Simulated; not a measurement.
# Sr2Mg2Sb8, revPBE: a self-consistent calculation at fixed positions

Program: an electronic-structure code (development build), plane waves with its own PAW datasets. The cell is a known structure type with other elements put in, at an estimated volume. It was generated, and needn't be a real material.

## Input

Lengths are in Å, energies in eV and positions fractional. Keys for the starting density, mixing and convergence are left out.

```yaml
crystal:
  lattice:
    - [4.783038, 0.0, 0.0]
    - [2.391519, -8.800693, 0.0]
    - [0.0, 0.0, -6.849573]
  atoms:
    - { symbol: Sr, position: [0.34183, 0.31634, 0.95382] }
    - { symbol: Sr, position: [0.65817, 0.68366, 0.45382] }
    - { symbol: Mg, position: [0.9165, 0.167, 0.4052] }
    - { symbol: Mg, position: [0.0835, 0.833, 0.9052] }
    - { symbol: Sb, position: [0.8398, 0.3204, 0.687] }
    - { symbol: Sb, position: [0.1602, 0.6796, 0.187] }
    - { symbol: Sb, position: [0.0327, 0.9346, 0.5709] }
    - { symbol: Sb, position: [0.9673, 0.0654, 0.0709] }
    - { symbol: Sb, position: [0.7999, 0.4002, 0.2131] }
    - { symbol: Sb, position: [0.2001, 0.5998, 0.7131] }
    - { symbol: Sb, position: [0.4157, 0.1686, 0.387] }
    - { symbol: Sb, position: [0.5843, 0.8314, 0.887] }
kpoints:
  mp_grid: { grid: [4, 2, 3], shift: [0.5, 0.0, 0.5] }
magnetization:
  spin_polarized: false
scf:
  occupations: { method: fermi_dirac }
  lower_state_search: "off"
hamiltonian:
  pseudopotentials: { kind: paw }
  xc: revpbe
basis:
  ecutwfc: 420
```

## Result

- Free energy: -62864.7271 eV per cell, -5238.7273 eV per atom (its zero depends on the PAW datasets)
- Energy extrapolated to zero smearing: -62864.6363 eV per cell
- Valence electrons: 160
- k-points at the start of the run: 8
- Spin: not polarised

Electrons near each atom are the smooth valence density's integral over a sphere (radii in Å: Sr 1.40, Mg 1.40, Sb 1.40). The spheres may overlap, only waves up to 11 Å⁻¹ are summed, and the values aren't ionic charges.

| Atom | Electrons |
|---|---|
| Sr 1 | 8.27 |
| Sr 2 | 8.27 |
| Mg 3 | 10.34 |
| Mg 4 | 10.34 |
| Sb 5 | 13.22 |
| Sb 6 | 13.22 |
| Sb 7 | 13.30 |
| Sb 8 | 13.30 |
| Sb 9 | 13.26 |
| Sb 10 | 13.26 |
| Sb 11 | 13.25 |
| Sb 12 | 13.25 |

Long-wave Fourier components of the smooth valence density, as its integral over the cell times exp(-iG·r), in electrons:

| h k l | d, Å | Re | Im |
|---|---|---|---|
| 0 1 0 | 8.801 | 6.86 | 0.00 |
| 0 1 1 | 5.405 | -16.5 | 12.2 |
| 0 1 -1 | 5.405 | 16.5 | 12.2 |
| 1 0 0 | 4.616 | 29.6 | 0.00 |
| 1 1 0 | 4.616 | 29.6 | 0.00 |
| 0 2 0 | 4.400 | -20.9 | 0.00 |
| 1 0 1 | 3.828 | 5.24 | -6.31 |
| 1 0 -1 | 3.828 | -5.24 | -6.31 |
| 1 1 1 | 3.828 | -5.25 | 6.31 |
| 1 1 -1 | 3.828 | 5.25 | 6.31 |
| 1 2 0 | 3.707 | -8.68 | 0.00 |
| 1 -1 0 | 3.707 | -8.69 | 0.00 |
| 0 2 1 | 3.702 | -23.7 | 17.4 |
| 0 2 -1 | 3.702 | 23.7 | 17.4 |

This state isn't known to be the ground state.
